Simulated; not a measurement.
# La2N2Br2, PBEsol: a self-consistent calculation at fixed positions

Program: an electronic-structure code (development build), plane waves with its own PAW datasets. The cell is a known structure type with other elements put in, at an estimated volume. It was generated, and needn't be a real material.

## Input

Lengths are in Å, energies in eV and positions fractional. Keys for the starting density, mixing and convergence are left out.

```yaml
crystal:
  lattice:
    - [4.356262, 0.0, 0.0]
    - [0.0, 3.71508, 0.0]
    - [0.0, 0.0, 9.242774]
  atoms:
    - { symbol: La, position: [0.0, 0.5, 0.08] }
    - { symbol: La, position: [0.5, 0.0, 0.92] }
    - { symbol: "N", position: [0.0, 0.0, 0.95] }
    - { symbol: "N", position: [0.5, 0.5, 0.05] }
    - { symbol: Br, position: [0.0, 0.0, 0.33] }
    - { symbol: Br, position: [0.5, 0.5, 0.67] }
kpoints:
  mp_grid: { grid: [4, 5, 2], shift: [0.5, 0.5, 0.5] }
magnetization:
  spin_polarized: false
scf:
  occupations: { method: fermi_dirac }
  lower_state_search: "off"
hamiltonian:
  pseudopotentials: { kind: paw }
  xc: pbesol
basis:
  ecutwfc: 420
```

## Result

- Free energy: -18555.5119 eV per cell, -3092.5853 eV per atom (its zero depends on the PAW datasets)
- Energy extrapolated to zero smearing: -18555.4217 eV per cell
- Valence electrons: 46
- k-points at the start of the run: 6
- Spin: not polarised

Electrons near each atom are the smooth valence density's integral over a sphere (radii in Å: La 1.40, N 1.02, Br 1.40). The spheres may overlap, only waves up to 11 Å⁻¹ are summed, and the values aren't ionic charges.

| Atom | Electrons |
|---|---|
| La 1 | 8.81 |
| La 2 | 8.81 |
| N 3 | 5.01 |
| N 4 | 5.01 |
| Br 5 | 6.02 |
| Br 6 | 6.02 |

Long-wave Fourier components of the smooth valence density, as its integral over the cell times exp(-iG·r), in electrons:

| h k l | d, Å | Re | Im |
|---|---|---|---|
| 0 0 1 | 9.243 | 19.9 | 0.00 |
| 0 0 2 | 4.621 | 9.25 | 0.00 |
| 1 0 1 | 3.941 | 0.00 | -10.5 |
| 1 0 -1 | 3.941 | 0.00 | 10.5 |
| 0 1 1 | 3.447 | 0.00 | 0.89 |
| 0 1 -1 | 3.447 | 0.00 | -0.89 |
| 1 0 2 | 3.170 | 0.00 | 1.87 |
| 1 0 -2 | 3.170 | 0.00 | -1.87 |
| 0 0 3 | 3.081 | 10.8 | 0.00 |
| 0 1 2 | 2.896 | 0.00 | 14.9 |
| 0 1 -2 | 2.896 | 0.00 | -14.9 |
| 1 1 0 | 2.827 | 4.36 | 0.00 |
| 1 -1 0 | 2.827 | 4.36 | 0.00 |
| 1 1 1 | 2.703 | -1.99 | 0.00 |

This state isn't known to be the ground state.
